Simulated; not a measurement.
# H2CaTe2, PBE: a self-consistent calculation at fixed positions

Program: an electronic-structure code (development build), plane waves with its own PAW datasets. The cell is a known structure type with other elements put in, then strained and with its atoms displaced. It was generated, and needn't be a real material.

## Input

Lengths are in Å, energies in eV and positions fractional. Keys for the starting density, mixing and convergence are left out.

```yaml
crystal:
  lattice:
    - [4.239199, -0.031454, 0.007755]
    - [-2.146839, 3.695819, -0.00584]
    - [0.013034, -0.003809, 7.100556]
  atoms:
    - { symbol: H, position: [0.365901, 0.716489, 0.608434] }
    - { symbol: H, position: [0.562171, 0.304142, 0.313171] }
    - { symbol: Ca, position: [0.010577, 0.996863, 0.016565] }
    - { symbol: Te, position: [0.310805, 0.605254, 0.248239] }
    - { symbol: Te, position: [0.630996, 0.36452, 0.754845] }
kpoints:
  mp_grid: { grid: [5, 5, 3], shift: [0.5, 0.5, 0.5] }
magnetization:
  spin_polarized: false
scf:
  occupations: { method: methfessel_paxton, width: 0.2466 }
  lower_state_search: "off"
hamiltonian:
  pseudopotentials: { kind: paw }
  xc: pbe
basis:
  ecutwfc: 420
```

## Result

- Free energy: -15807.8802 eV per cell, -3161.5760 eV per atom (its zero depends on the PAW datasets)
- Energy extrapolated to zero smearing: -15807.8820 eV per cell
- Valence electrons: 44
- k-points at the start of the run: 38
- Spin: not polarised

Electrons near each atom are the smooth valence density's integral over a sphere (radii in Å: H 0.66, Ca 1.40, Te 1.40). The spheres may overlap, only waves up to 11 Å⁻¹ are summed, and the values aren't ionic charges.

| Atom | Electrons |
|---|---|
| H 1 | 0.42 |
| H 2 | 0.48 |
| Ca 3 | 8.59 |
| Te 4 | 14.14 |
| Te 5 | 14.09 |

Long-wave Fourier components of the smooth valence density, as its integral over the cell times exp(-iG·r), in electrons:

| h k l | d, Å | Re | Im |
|---|---|---|---|
| 0 0 1 | 7.101 | 8.16 | -1.06 |
| 1 -1 0 | 3.697 | 1.90 | -1.05 |
| 0 1 0 | 3.680 | -9.82 | -1.43 |
| 1 0 0 | 3.650 | -6.15 | -2.80 |
| 0 0 2 | 3.550 | -15.4 | -1.10 |
| 1 -1 1 | 3.284 | 25.2 | 0.06 |
| 1 -1 -1 | 3.274 | -12.7 | -1.79 |
| 0 1 -1 | 3.268 | -7.01 | -1.13 |
| 0 1 1 | 3.266 | 18.6 | 0.48 |
| 1 0 1 | 3.250 | -9.97 | -3.43 |
| 1 0 -1 | 3.243 | 22.2 | 3.37 |
| 1 -1 2 | 2.565 | 9.26 | -0.54 |
| 0 1 -2 | 2.556 | 15.2 | 2.84 |
| 1 -1 -2 | 2.556 | 6.30 | 0.99 |

This state isn't known to be the ground state.
